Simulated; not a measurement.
# YCl5CH3, r2SCAN: a self-consistent calculation at fixed positions

Program: an electronic-structure code (development build), plane waves with its own PAW datasets. The system is an isolated atom, molecule or cluster in a periodic box.

## Input

Lengths are in Å, energies in eV and positions fractional. Keys for the starting density, mixing and convergence are left out.

```yaml
crystal:
  lattice:
    - [15.33647, 0.0, 0.0]
    - [0.0, 15.274498, 0.0]
    - [0.0, 0.0, 15.41545]
  atoms:
    - { symbol: "Y", position: [0.512536666, 0.504670397, 0.500067973], spin: 1.0 }
    - { symbol: Cl, position: [0.446371165, 0.521690697, 0.671489779] }
    - { symbol: Cl, position: [0.480639019, 0.315230768, 0.510928547] }
    - { symbol: Cl, position: [0.579856176, 0.4813932, 0.328510221] }
    - { symbol: Cl, position: [0.542079951, 0.684769232, 0.491923484] }
    - { symbol: Cl, position: [0.684225467, 0.47603548, 0.567383983] }
    - { symbol: C, position: [0.353572975, 0.524033456, 0.434775753] }
    - { symbol: H, position: [0.322529175, 0.461004903, 0.430344555] }
    - { symbol: H, position: [0.315774533, 0.565178029, 0.480005524] }
    - { symbol: H, position: [0.359286995, 0.557103102, 0.370450566] }
kpoints:
  mp_grid: { grid: [1, 1, 1], shift: [0.0, 0.0, 0.0] }
magnetization:
  spin_polarized: true
scf:
  occupations: { method: fermi_dirac }
hamiltonian:
  pseudopotentials: { kind: paw }
  xc: r2scan
basis:
  ecutwfc: 500
```

## Result

- Free energy: -9581.8528 eV per cell, -958.1853 eV per atom (its zero depends on the PAW datasets)
- Energy extrapolated to zero smearing: -9581.6847 eV per cell
- Valence electrons: 53
- k-points at the start of the run: 1
- Spin: collinear
- Total spin moment of the cell: about 3.0 μB

Electrons near each atom are the smooth valence density's integral over a sphere (radii in Å: Y 1.40, Cl 1.28, C 1.06, H 0.66). The spheres may overlap, only waves up to 11 Å⁻¹ are summed, and the values aren't ionic charges. The spin moments are the program's own, from other spheres that don't overlap.

| Atom | Electrons | Spin moment, μB |
|---|---|---|
| Y 1 | 8.52 | 0.01 |
| Cl 2 | 6.04 | 0.34 |
| Cl 3 | 6.01 | 0.41 |
| Cl 4 | 6.04 | 0.35 |
| Cl 5 | 6.06 | 0.30 |
| Cl 6 | 6.01 | 0.43 |
| C 7 | 4.21 | 0.15 |
| H 8 | 0.88 | 0.00 |
| H 9 | 0.84 | 0.00 |
| H 10 | 0.82 | 0.00 |

Long-wave Fourier components of the smooth valence density, as its integral over the cell times exp(-iG·r), in electrons:

| h k l | d, Å | Re | Im |
|---|---|---|---|
| 0 0 1 | 15.415 | -42.8 | 0.25 |
| 1 0 0 | 15.336 | -42.9 | 3.69 |
| 0 1 0 | 15.274 | -42.7 | 0.46 |
| 1 0 1 | 10.872 | 34.8 | -3.08 |
| 1 0 -1 | 10.872 | 34.2 | -2.91 |
| 0 1 1 | 10.850 | 33.2 | -0.54 |
| 0 1 -1 | 10.850 | 33.1 | -0.17 |
| 1 1 0 | 10.822 | 33.4 | -3.56 |
| 1 -1 0 | 10.822 | 33.4 | -2.55 |
| 1 1 1 | 8.858 | -25.1 | 2.79 |
| 1 1 -1 | 8.858 | -25.1 | 2.72 |
| 1 -1 1 | 8.858 | -26.5 | 2.01 |
| 1 -1 -1 | 8.858 | -25.6 | 2.05 |
| 0 0 2 | 7.708 | 22.8 | -0.56 |

This state isn't known to be the ground state.
